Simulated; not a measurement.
# Fe2, PBE with spin-orbit coupling: a self-consistent calculation at fixed positions

Program: an electronic-structure code (development build), plane waves with its own PAW datasets. The cell is a known structure type with other elements put in, at an estimated volume. It was generated, and needn't be a real material.

## Input

Lengths are in Å, energies in eV and positions fractional. Keys for the starting density, mixing and convergence are left out.

```yaml
crystal:
  lattice:
    - [2.46134131, -0.00351707, 0.03926257]
    - [-1.14703555, 2.28053177, 0.02445735]
    - [-0.01476216, -0.03283861, 4.3382797]
  atoms:
    - { symbol: Fe, position: [0.296081728, 0.642951257, 0.253676461], spin: 2.91, spin_axis: [0.0, 0.0, 1.0] }
    - { symbol: Fe, position: [0.662024968, 0.275419937, 0.748570935], spin: 2.91, spin_axis: [0.86603, 0.0, -0.5] }
kpoints:
  mp_grid: { grid: [8, 8, 4], shift: [0.0, 0.5, 0.5] }
magnetization:
  noncollinear: true
  spin_orbit: true
scf:
  occupations: { method: gaussian, width: 0.264 }
hamiltonian:
  pseudopotentials: { kind: paw_fr }
  xc: pbe
basis:
  ecutwfc: 420
```

## Result

The moments were held by a constraint that the input above leaves out: spin_locking {"lock_directions": true}.

- Free energy: -8960.9683 eV per cell, -4480.4842 eV per atom (its zero depends on the PAW datasets)
- Energy extrapolated to zero smearing: -8960.9159 eV per cell
- Valence electrons: 32
- k-points at the start of the run: 256
- Spin: spinor wavefunctions
- Total spin moment of the cell: about (1.9, 0.0, 1.1) μB

Electrons near each atom are the smooth valence density's integral over a sphere (radii in Å: Fe 1.40). The spheres may overlap, only waves up to 11 Å⁻¹ are summed, and the values aren't ionic charges. The spin moments are the program's own, under a smooth weight round each atom that overlaps its neighbours', so an atom can show some of a neighbour's spin and they needn't add up to the total.

| Atom | Electrons | Spin moment (x, y, z), μB |
|---|---|---|
| Fe 1 | 15.85 | 0.01, 0.00, 2.08 |
| Fe 2 | 15.85 | 1.81, 0.00, -1.03 |

Long-wave Fourier components of the smooth valence density, as its integral over the cell times exp(-iG·r), in electrons:

| h k l | d, Å | Re | Im |
|---|---|---|---|
| 0 0 1 | 4.338 | -0.43 | 0.00 |
| 0 1 0 | 2.279 | -7.34 | -1.93 |
| 1 0 0 | 2.198 | -7.36 | -0.97 |
| 0 0 2 | 2.169 | -18.0 | 0.26 |
| 1 -1 0 | 2.134 | -11.8 | 1.48 |
| 0 1 1 | 2.027 | 15.1 | 3.84 |
| 0 1 -1 | 2.008 | -14.7 | -3.96 |
| 1 0 1 | 1.973 | -14.8 | -1.85 |
| 1 0 -1 | 1.948 | 14.8 | 2.06 |
| 1 -1 1 | 1.919 | 11.9 | -1.58 |
| 1 -1 -1 | 1.910 | -11.6 | 1.37 |
| 0 1 2 | 1.580 | 4.65 | 1.15 |
| 0 1 -2 | 1.562 | 5.27 | 1.46 |
| 1 0 2 | 1.556 | 5.45 | 0.64 |
